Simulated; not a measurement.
# Nd4Zn4As6, PBE: a self-consistent calculation at fixed positions

Program: an electronic-structure code (development build), plane waves with its own PAW datasets. The cell is a known structure type with other elements put in, then strained and with its atoms displaced. It was generated, and needn't be a real material.

## Input

Lengths are in Å, energies in eV and positions fractional. Keys for the starting density, mixing and convergence are left out.

```yaml
crystal:
  lattice:
    - [0.001702, 4.118503, -0.122667]
    - [7.677856, -2.056044, 0.052931]
    - [-0.899847, 2.333886, -9.785378]
  atoms:
    - { symbol: Nd, position: [0.238746, 0.854863, 0.334468] }
    - { symbol: Nd, position: [0.724111, 0.16279, 0.659203] }
    - { symbol: Nd, position: [0.388858, 0.727247, 0.934893] }
    - { symbol: Nd, position: [0.589798, 0.238408, 0.072267] }
    - { symbol: Zn, position: [0.072824, 0.758182, 0.681437] }
    - { symbol: Zn, position: [0.987721, 0.251868, 0.332593] }
    - { symbol: Zn, position: [0.395988, 0.481864, 0.680256] }
    - { symbol: Zn, position: [0.494289, 0.510304, 0.341574] }
    - { symbol: As, position: [0.04585, 0.031376, 0.888768] }
    - { symbol: As, position: [0.933031, 0.96483, 0.12323] }
    - { symbol: As, position: [0.128136, 0.521512, 0.1902] }
    - { symbol: As, position: [0.895459, 0.480792, 0.786973] }
    - { symbol: As, position: [0.447754, 0.250718, 0.470263] }
    - { symbol: As, position: [0.604528, 0.764271, 0.533034] }
kpoints:
  mp_grid: { grid: [5, 3, 2], shift: [0.5, 0.5, 0.0] }
magnetization:
  spin_polarized: false
scf:
  occupations: { method: fermi_dirac }
  lower_state_search: "off"
hamiltonian:
  pseudopotentials: { kind: paw }
  xc: pbe
basis:
  ecutwfc: 420
```

## Result

- Free energy: -71739.2802 eV per cell, -5124.2343 eV per atom (its zero depends on the PAW datasets)
- Energy extrapolated to zero smearing: -71738.0198 eV per cell
- Valence electrons: 194
- k-points at the start of the run: 16
- Spin: not polarised

Electrons near each atom are the smooth valence density's integral over a sphere (radii in Å: Nd 1.40, Zn 1.40, As 1.40). The spheres may overlap, only waves up to 11 Å⁻¹ are summed, and the values aren't ionic charges.

| Atom | Electrons |
|---|---|
| Nd 1 | 11.58 |
| Nd 2 | 11.67 |
| Nd 3 | 11.57 |
| Nd 4 | 11.57 |
| Zn 5 | 11.41 |
| Zn 6 | 11.46 |
| Zn 7 | 11.78 |
| Zn 8 | 11.41 |
| As 9 | 14.15 |
| As 10 | 14.19 |
| As 11 | 14.24 |
| As 12 | 14.61 |
| As 13 | 14.35 |
| As 14 | 14.25 |

Long-wave Fourier components of the smooth valence density, as its integral over the cell times exp(-iG·r), in electrons:

| h k l | d, Å | Re | Im |
|---|---|---|---|
| 0 0 1 | 9.713 | -10.1 | 0.53 |
| 0 1 0 | 7.647 | -8.11 | -0.95 |
| 0 1 -1 | 6.294 | 22.6 | 5.47 |
| 0 1 1 | 5.758 | 3.97 | -0.79 |
| 0 0 2 | 4.856 | -13.4 | -2.11 |
| 0 1 -2 | 4.280 | 24.7 | -0.47 |
| 1 -1 1 | 3.948 | 3.37 | -3.85 |
| 0 1 2 | 3.940 | 30.6 | -1.69 |
| 1 0 1 | 3.922 | 16.7 | -0.16 |
| 1 0 0 | 3.873 | 5.27 | -7.08 |
| 1 -1 0 | 3.827 | 3.00 | 5.80 |
| 0 2 0 | 3.823 | -2.24 | 1.48 |
| 0 2 -1 | 3.674 | 22.2 | -5.58 |
| 1 -1 2 | 3.509 | 24.1 | 5.26 |

This state isn't known to be the ground state.
